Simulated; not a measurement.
# Mg4Li4N3C, a composed functional: a self-consistent calculation at fixed positions

Program: an electronic-structure code (development build), plane waves with its own PAW datasets. The cell is a crystal's, with a point defect. It was generated, and needn't be a real material.

## Input

Lengths are in Å, energies in eV and positions fractional. Keys for the starting density, mixing and convergence are left out.

```yaml
crystal:
  lattice:
    - [7.115334, 0.053958, 0.100138]
    - [0.026433, 3.430905, 0.095582]
    - [0.070142, 0.136665, 5.097521]
  atoms:
    - { symbol: Mg, position: [0.141535, 0.258476, 0.023102] }
    - { symbol: Mg, position: [0.371193, 0.756111, 0.52244] }
    - { symbol: Mg, position: [0.640802, 0.256197, 0.484405] }
    - { symbol: Mg, position: [0.854725, 0.739274, 0.988526] }
    - { symbol: Li, position: [0.096461, 0.239417, 0.526649] }
    - { symbol: Li, position: [0.407481, 0.735381, 0.054027] }
    - { symbol: Li, position: [0.599026, 0.255785, 0.972947] }
    - { symbol: Li, position: [0.903576, 0.753629, 0.470716] }
    - { symbol: "N", position: [0.378063, 0.236835, 0.261389] }
    - { symbol: C, position: [0.122476, 0.755318, 0.764464] }
    - { symbol: "N", position: [0.874635, 0.243203, 0.242304] }
    - { symbol: "N", position: [0.617961, 0.755536, 0.728766] }
kpoints:
  mp_grid: { grid: [3, 5, 4], shift: [0.0, 0.5, 0.0] }
magnetization:
  spin_polarized: false
scf:
  occupations: { method: fermi_dirac, width: 0.0162 }
  lower_state_search: "off"
hamiltonian:
  pseudopotentials: { kind: paw }
  xc: { exchange: { b88: 0.72, rpw86: 0.28 }, correlation: lda }
basis:
  ecutwfc: 420
```

## Result

- Free energy: -10033.4800 eV per cell, -836.1233 eV per atom (its zero depends on the PAW datasets)
- Energy extrapolated to zero smearing: -10033.4782 eV per cell
- Valence electrons: 71
- k-points at the start of the run: 31
- Spin: not polarised

Electrons near each atom are the smooth valence density's integral over a sphere (radii in Å: Mg 1.40, Li 1.40, N 1.02, C 1.06). The spheres may overlap, only waves up to 11 Å⁻¹ are summed, and the values aren't ionic charges.

| Atom | Electrons |
|---|---|
| Mg 1 | 9.58 |
| Mg 2 | 9.67 |
| Mg 3 | 9.66 |
| Mg 4 | 9.54 |
| Li 5 | 3.41 |
| Li 6 | 3.53 |
| Li 7 | 3.39 |
| Li 8 | 3.46 |
| N 9 | 4.94 |
| C 10 | 3.78 |
| N 11 | 4.94 |
| N 12 | 4.94 |

Long-wave Fourier components of the smooth valence density, as its integral over the cell times exp(-iG·r), in electrons:

| h k l | d, Å | Re | Im |
|---|---|---|---|
| 1 0 0 | 7.113 | -1.66 | 1.34 |
| 0 0 1 | 5.090 | -0.50 | -1.79 |
| 1 0 1 | 4.194 | 13.8 | -1.54 |
| 1 0 -1 | 4.087 | 15.1 | 0.78 |
| 2 0 0 | 3.556 | -1.80 | 1.14 |
| 0 1 0 | 3.427 | -0.24 | -0.99 |
| 1 1 0 | 3.104 | -1.40 | -1.88 |
| 1 -1 0 | 3.070 | 0.70 | 0.73 |
| 2 0 1 | 2.953 | 10.1 | 0.24 |
| 0 1 1 | 2.917 | -16.1 | -0.27 |
| 2 0 -1 | 2.879 | -12.8 | -0.34 |
| 0 1 -1 | 2.774 | 12.8 | -0.07 |
| 1 1 1 | 2.725 | -15.7 | 0.63 |
| 1 -1 -1 | 2.673 | 16.3 | -0.37 |

This state isn't known to be the ground state.
